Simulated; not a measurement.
# Ga2FeI6, r2SCAN: a self-consistent calculation at fixed positions

Program: an electronic-structure code (development build), plane waves with its own PAW datasets. The cell is a known structure type with other elements put in, at an estimated volume. It was generated, and needn't be a real material.

## Input

Lengths are in Å, energies in eV and positions fractional. Keys for the starting density, mixing and convergence are left out.

```yaml
crystal:
  lattice:
    - [4.454826, 7.71598, 0.0]
    - [-4.454826, 7.71598, 0.0]
    - [0.0, 0.0, 4.544602]
  atoms:
    - { symbol: Ga, position: [0.3333, 0.3334, 0.0] }
    - { symbol: Ga, position: [0.6667, 0.6666, 0.0] }
    - { symbol: Fe, position: [0.0, 0.0, 0.5] }
    - { symbol: I, position: [0.599, 0.401, 0.5] }
    - { symbol: I, position: [0.401, 0.0, 0.5] }
    - { symbol: I, position: [0.0, 0.599, 0.5] }
    - { symbol: I, position: [0.24, 0.76, 0.0] }
    - { symbol: I, position: [0.76, 0.0, 0.0] }
    - { symbol: I, position: [0.0, 0.24, 0.0] }
kpoints:
  mp_grid: { grid: [3, 3, 4], shift: [0.0, 0.0, 0.5] }
magnetization:
  spin_polarized: false
scf:
  occupations: { method: fermi_dirac, width: 0.08 }
  lower_state_search: "off"
hamiltonian:
  pseudopotentials: { kind: paw }
  xc: r2scan
basis:
  ecutwfc: 500
```

## Result

- Free energy: -57231.3110 eV per cell, -6359.0346 eV per atom (its zero depends on the PAW datasets)
- Energy extrapolated to zero smearing: -57231.1679 eV per cell
- Valence electrons: 144
- k-points at the start of the run: 8
- Spin: not polarised

Electrons near each atom are the smooth valence density's integral over a sphere (radii in Å: Ga 1.40, Fe 1.40, I 1.40). The spheres may overlap, only waves up to 11 Å⁻¹ are summed, and the values aren't ionic charges.

| Atom | Electrons |
|---|---|
| Ga 1 | 11.43 |
| Ga 2 | 11.43 |
| Fe 3 | 14.70 |
| I 4 | 15.02 |
| I 5 | 15.02 |
| I 6 | 15.02 |
| I 7 | 14.96 |
| I 8 | 14.96 |
| I 9 | 14.96 |

Long-wave Fourier components of the smooth valence density, as its integral over the cell times exp(-iG·r), in electrons:

| h k l | d, Å | Re | Im |
|---|---|---|---|
| 0 1 0 | 7.716 | 10.6 | 0.00 |
| 1 1 0 | 7.716 | 10.6 | 0.00 |
| 1 0 0 | 7.716 | 10.6 | 0.00 |
| 0 0 1 | 4.545 | 7.77 | 0.00 |
| 1 2 0 | 4.455 | 6.09 | -3.40 |
| 1 -1 0 | 4.455 | 6.09 | -3.40 |
| 2 1 0 | 4.455 | 6.09 | 3.40 |
| 0 1 1 | 3.916 | -1.50 | 0.00 |
| 0 1 -1 | 3.916 | -1.50 | 0.00 |
| 1 1 1 | 3.916 | -1.48 | 0.00 |
| 1 1 -1 | 3.916 | -1.48 | 0.00 |
| 1 0 1 | 3.916 | -1.48 | 0.00 |
| 1 0 -1 | 3.916 | -1.48 | 0.00 |
| 0 2 0 | 3.858 | 10.7 | 0.00 |

This state isn't known to be the ground state.
